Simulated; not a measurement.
# Ba2Zn2S2O2, PBE: a self-consistent calculation at fixed positions

Program: an electronic-structure code (development build), plane waves with its own PAW datasets. The cell is disordered. It was generated, and needn't be a real material.

## Input

Lengths are in Å, energies in eV and positions fractional. Keys for the starting density, mixing and convergence are left out.

```yaml
crystal:
  lattice:
    - [6.032842, -0.681449, 0.918076]
    - [-0.264065, 4.946828, -0.238579]
    - [-0.207407, 0.103711, 5.792147]
  atoms:
    - { symbol: Ba, position: [0.772294, 0.525756, 0.013148] }
    - { symbol: Ba, position: [0.036495, 0.103403, 0.369568] }
    - { symbol: Zn, position: [0.607486, 0.981006, 0.736255] }
    - { symbol: Zn, position: [0.450092, 0.797696, 0.357156] }
    - { symbol: S, position: [0.130903, 0.638255, 0.631461] }
    - { symbol: S, position: [0.445467, 0.464396, 0.667418] }
    - { symbol: O, position: [0.498063, 0.242136, 0.367803] }
    - { symbol: O, position: [0.239353, 0.56993, 0.966792] }
kpoints:
  mp_grid: { grid: [3, 4, 3], shift: [0.5, 0.0, 0.0] }
magnetization:
  spin_polarized: false
scf:
  occupations: { method: gaussian, width: 0.1945 }
  lower_state_search: "off"
hamiltonian:
  pseudopotentials: { kind: paw }
  xc: pbe
basis:
  ecutwfc: 420
```

## Result

- Free energy: -21474.7023 eV per cell, -2684.3378 eV per atom (its zero depends on the PAW datasets)
- Energy extrapolated to zero smearing: -21474.6715 eV per cell
- Valence electrons: 68
- k-points at the start of the run: 19
- Spin: not polarised

Electrons near each atom are the smooth valence density's integral over a sphere (radii in Å: Ba 1.40, Zn 1.40, S 1.32, O 0.95). The spheres may overlap, only waves up to 11 Å⁻¹ are summed, and the values aren't ionic charges.

| Atom | Electrons |
|---|---|
| Ba 1 | 7.46 |
| Ba 2 | 7.40 |
| Zn 3 | 11.13 |
| Zn 4 | 11.30 |
| S 5 | 5.43 |
| S 6 | 5.37 |
| O 7 | 5.51 |
| O 8 | 5.45 |

Long-wave Fourier components of the smooth valence density, as the integral over the cell of the density times exp(-iG·r), in electrons:

| h k l | d, Å | Re | Im |
|---|---|---|---|
| 1 0 0 | 6.014 | -17.1 | -1.92 |
| 0 0 1 | 5.760 | -9.24 | 1.26 |
| 0 1 0 | 4.887 | 0.21 | 7.54 |
| 1 0 1 | 4.407 | 2.53 | 3.92 |
| 1 -1 0 | 4.150 | -10.2 | 11.3 |
| 1 0 -1 | 3.950 | 12.0 | 5.78 |
| 0 1 -1 | 3.744 | -9.69 | 1.94 |
| 0 1 1 | 3.709 | -12.8 | 0.17 |
| 1 1 0 | 3.515 | -1.67 | 2.60 |
| 1 -1 1 | 3.508 | -4.66 | -8.58 |
| 1 -1 -1 | 3.241 | 3.93 | 1.80 |
| 1 1 1 | 3.079 | -15.8 | -4.20 |
| 2 0 0 | 3.007 | 10.1 | -5.66 |
| 1 1 -1 | 2.927 | 12.1 | 8.16 |

This state isn't known to be the ground state.
